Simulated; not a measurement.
# Pt2Li2Yb, a composed functional: a self-consistent calculation at fixed positions

Program: an electronic-structure code (development build), plane waves with its own PAW datasets. The cell is a known structure type with other elements put in, at an estimated volume. It was generated, and needn't be a real material.

## Input

Lengths are in Å, energies in eV and positions fractional. Keys for the starting density, mixing and convergence are left out.

```yaml
crystal:
  lattice:
    - [0.0, 4.008349, 0.0]
    - [4.008349, 0.0, 0.0]
    - [2.004175, 2.004175, -4.817827]
  atoms:
    - { symbol: Pt, position: [0.75, 0.25, 0.5] }
    - { symbol: Pt, position: [0.25, 0.75, 0.5] }
    - { symbol: Li, position: [0.375, 0.375, 0.25] }
    - { symbol: Li, position: [0.625, 0.625, 0.75] }
    - { symbol: Yb, position: [0.0, 0.0, 0.0] }
kpoints:
  mp_grid: { grid: [3, 3, 2], shift: [0, 0, 0] }
magnetization:
  spin_polarized: false
scf:
  occupations: { method: fermi_dirac, width: 0.1036 }
hamiltonian:
  pseudopotentials: { kind: paw }
  xc:
    exchange: hjs_pbesol
    correlation: pbesol
    exx: { coeff: 0.264, omega: 0.289 }
basis:
  ecutwfc: 420
```

## Result

The hybrid ran on the mesh above. Its free energy and density were then corrected to a 5×5×4 mesh, by adding the change that a PBEsol run showed between the two meshes.

- Free energy: -38965.0563 eV per cell, -7793.0113 eV per atom (its zero depends on the PAW datasets)
- Valence electrons: 66
- k-points at the start of the run: 8
- Spin: not polarised

Electrons near each atom are the smooth valence density's integral over a sphere (radii in Å: Pt 1.40, Li 1.40, Yb 1.40). The spheres may overlap, only waves up to 11 Å⁻¹ are summed, and the values aren't ionic charges.

| Atom | Electrons |
|---|---|
| Pt 1 | 17.13 |
| Pt 2 | 17.13 |
| Li 3 | 3.79 |
| Li 4 | 3.79 |
| Yb 5 | 22.14 |

Long-wave Fourier components of the smooth valence density, as its integral over the cell times exp(-iG·r), in electrons:

| h k l | d, Å | Re | Im |
|---|---|---|---|
| 0 0 1 | 4.818 | -9.39 | 0.00 |
| 0 1 0 | 3.701 | 15.5 | 0.00 |
| 0 1 1 | 3.701 | 15.5 | 0.00 |
| 1 0 0 | 3.701 | 15.5 | 0.00 |
| 1 0 1 | 3.701 | 15.5 | 0.00 |
| 1 1 1 | 2.834 | -0.92 | 0.00 |
| 1 -1 0 | 2.834 | -0.95 | 0.00 |
| 0 1 2 | 2.506 | 17.2 | 0.00 |
| 0 1 -1 | 2.506 | 17.2 | 0.00 |
| 1 0 2 | 2.506 | 17.2 | 0.00 |
| 1 0 -1 | 2.506 | 17.2 | 0.00 |
| 1 1 0 | 2.443 | 31.6 | 0.00 |
| 1 1 2 | 2.443 | 31.6 | 0.00 |
| 1 -1 1 | 2.443 | 31.6 | 0.00 |

This state isn't known to be the ground state.
